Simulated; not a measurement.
# Ce2Zn4Mg2, PBE +U: a self-consistent calculation at fixed positions

Program: an electronic-structure code (development build), plane waves with its own PAW datasets. The cell matches entry 2214423 of the Crystallography Open Database, at 1.049 times its volume per atom.

## Input

Lengths are in Å, energies in eV and positions fractional. Keys for the starting density, mixing and convergence are left out.

```yaml
crystal:
  lattice:
    - [0.0, 7.14828274, 7.14828274]
    - [3.57414137, 0.0, 3.57414137]
    - [3.57414137, 3.57414137, 0.0]
  atoms:
    - { symbol: Ce, position: [0.0, 0.0, 0.0] }
    - { symbol: Ce, position: [0.5, 0.0, 0.0] }
    - { symbol: Zn, position: [0.125, 0.25, 0.25] }
    - { symbol: Zn, position: [0.625, 0.25, 0.25] }
    - { symbol: Zn, position: [0.375, 0.75, 0.75] }
    - { symbol: Zn, position: [0.875, 0.75, 0.75] }
    - { symbol: Mg, position: [0.25, 0.5, 0.5] }
    - { symbol: Mg, position: [0.75, 0.5, 0.5] }
kpoints:
  mp_grid: { grid: [2, 4, 4], shift: [0.0, 0.0, 0.0] }
magnetization:
  spin_polarized: true
scf:
  occupations: { method: fermi_dirac }
hamiltonian:
  pseudopotentials: { kind: paw }
  xc: pbe
  hubbard:
    projectors: all-electron-ortho-atomic
    sites: [{ species: Ce, l: f, u_eff: 4.68 }]
basis:
  ecutwfc: 420
```

## Result

- Free energy: -30276.0596 eV per cell, -3784.5075 eV per atom (its zero depends on the PAW datasets)
- Energy extrapolated to zero smearing: -30276.0209 eV per cell
- Valence electrons: 92
- k-points at the start of the run: 20 (the crystal's symmetry wasn't imposed)
- Spin: collinear
- Total spin moment of the cell: about 2.0 μB

Electrons near each atom are the smooth valence density's integral over a sphere (radii in Å: Ce 1.40, Zn 1.40, Mg 1.40). The spheres may overlap, only waves up to 11 Å⁻¹ are summed, and the values aren't ionic charges. The spin moments are the program's own, from other spheres that don't overlap.

| Atom | Electrons | Spin moment, μB |
|---|---|---|
| Ce 1 | 9.37 | 0.98 |
| Ce 2 | 9.37 | 0.98 |
| Zn 3 | 11.15 | 0.00 |
| Zn 4 | 11.15 | 0.00 |
| Zn 5 | 11.15 | 0.00 |
| Zn 6 | 11.15 | 0.00 |
| Mg 7 | 8.91 | 0.00 |
| Mg 8 | 8.91 | 0.00 |

Long-wave Fourier components of the smooth valence density, as its integral over the cell times exp(-iG·r), in electrons:

| h k l | d, Å | Re | Im |
|---|---|---|---|
| 0 0 1 | 4.127 | -2.26 | 0.00 |
| 0 1 0 | 4.127 | -2.26 | 0.00 |
| 2 0 0 | 4.127 | -2.26 | 0.00 |
| 2 1 1 | 4.127 | -2.26 | 0.00 |
| 0 1 1 | 3.574 | -9.91 | 0.00 |
| 2 0 1 | 3.574 | -9.91 | 0.00 |
| 2 1 0 | 3.574 | -9.91 | 0.00 |
| 0 1 -1 | 2.527 | 49.7 | 0.00 |
| 2 0 -1 | 2.527 | 49.7 | 0.00 |
| 2 1 2 | 2.527 | 49.7 | 0.00 |
| 2 2 1 | 2.527 | 49.7 | 0.00 |
| 2 -1 0 | 2.527 | 49.7 | 0.00 |
| 4 1 1 | 2.527 | 49.7 | 0.00 |
| 0 1 2 | 2.155 | -7.80 | 0.00 |

This state isn't known to be the ground state. An open f shell has many self-consistent states, and a run often ends in a higher one.
